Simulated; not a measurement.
# O6B2Cs6, a composed functional: a self-consistent calculation at fixed positions

Program: an electronic-structure code (development build), plane waves with its own PAW datasets. The cell is a known structure type with other elements put in, then strained and with its atoms displaced. It was generated, and needn't be a real material.

## Input

Lengths are in Å, energies in eV and positions fractional. Keys for the starting density, mixing and convergence are left out.

```yaml
crystal:
  lattice:
    - [10.782666, -0.205739, 0.111385]
    - [-5.569508, 9.139229, -0.149174]
    - [0.045335, -0.043933, 4.312609]
  atoms:
    - { symbol: O, position: [0.570187, 0.153732, 0.280008] }
    - { symbol: O, position: [0.429773, 0.573407, 0.741716] }
    - { symbol: O, position: [0.841444, 0.424781, 0.265682] }
    - { symbol: O, position: [0.440926, 0.849422, 0.738809] }
    - { symbol: O, position: [0.580703, 0.437728, 0.18939] }
    - { symbol: O, position: [0.16769, 0.607424, 0.762909] }
    - { symbol: B, position: [0.643333, 0.304385, 0.256503] }
    - { symbol: B, position: [0.320408, 0.648819, 0.738592] }
    - { symbol: Cs, position: [0.302417, 0.365457, 0.287159] }
    - { symbol: Cs, position: [0.925636, 0.288263, 0.724578] }
    - { symbol: Cs, position: [0.640156, 0.93572, 0.226888] }
    - { symbol: Cs, position: [0.702052, 0.65842, 0.796502] }
    - { symbol: Cs, position: [0.041502, 0.707279, 0.243905] }
    - { symbol: Cs, position: [0.356271, 0.050615, 0.819736] }
kpoints:
  mp_grid: { grid: [2, 2, 4], shift: [0.0, 0.5, 0.5] }
magnetization:
  spin_polarized: false
scf:
  occupations: { method: gaussian, width: 0.0259 }
  lower_state_search: "off"
hamiltonian:
  pseudopotentials: { kind: paw }
  xc: { exchange: { b88: 0.71, pbe: 0.29 }, correlation: lyp }
basis:
  ecutwfc: 420
```

## Result

- Free energy: -37826.4975 eV per cell, -2701.8927 eV per atom (its zero depends on the PAW datasets)
- Energy extrapolated to zero smearing: -37826.4975 eV per cell
- Valence electrons: 96
- k-points at the start of the run: 8
- Spin: not polarised

Electrons near each atom are the smooth valence density's integral over a sphere (radii in Å: O 0.95, B 1.15, Cs 1.40). The spheres may overlap, only waves up to 11 Å⁻¹ are summed, and the values aren't ionic charges.

| Atom | Electrons |
|---|---|
| O 1 | 5.78 |
| O 2 | 5.56 |
| O 3 | 5.53 |
| O 4 | 5.54 |
| O 5 | 5.50 |
| O 6 | 5.68 |
| B 7 | 3.29 |
| B 8 | 3.05 |
| Cs 9 | 6.70 |
| Cs 10 | 6.67 |
| Cs 11 | 6.69 |
| Cs 12 | 6.70 |
| Cs 13 | 6.69 |
| Cs 14 | 6.69 |

Long-wave Fourier components of the smooth valence density, as its integral over the cell times exp(-iG·r), in electrons:

| h k l | d, Å | Re | Im |
|---|---|---|---|
| 1 -1 0 | 9.414 | -15.5 | -0.16 |
| 1 0 0 | 9.100 | -18.6 | 1.75 |
| 0 1 0 | 9.030 | -15.5 | 2.30 |
| 2 -1 0 | 5.387 | -4.33 | -2.13 |
| 1 -2 0 | 5.344 | -5.66 | -0.65 |
| 1 1 0 | 5.171 | -2.65 | 0.39 |
| 2 -2 0 | 4.707 | 3.51 | 1.74 |
| 2 0 0 | 4.550 | 4.00 | 0.92 |
| 0 2 0 | 4.515 | 1.79 | -0.77 |
| 0 0 1 | 4.311 | 2.63 | -0.09 |
| 1 -1 1 | 3.962 | -14.8 | -4.45 |
| 0 1 -1 | 3.921 | 16.8 | 1.89 |
| 1 0 1 | 3.907 | 13.1 | 0.22 |
| 1 0 -1 | 3.886 | -17.8 | 1.50 |

This state isn't known to be the ground state.
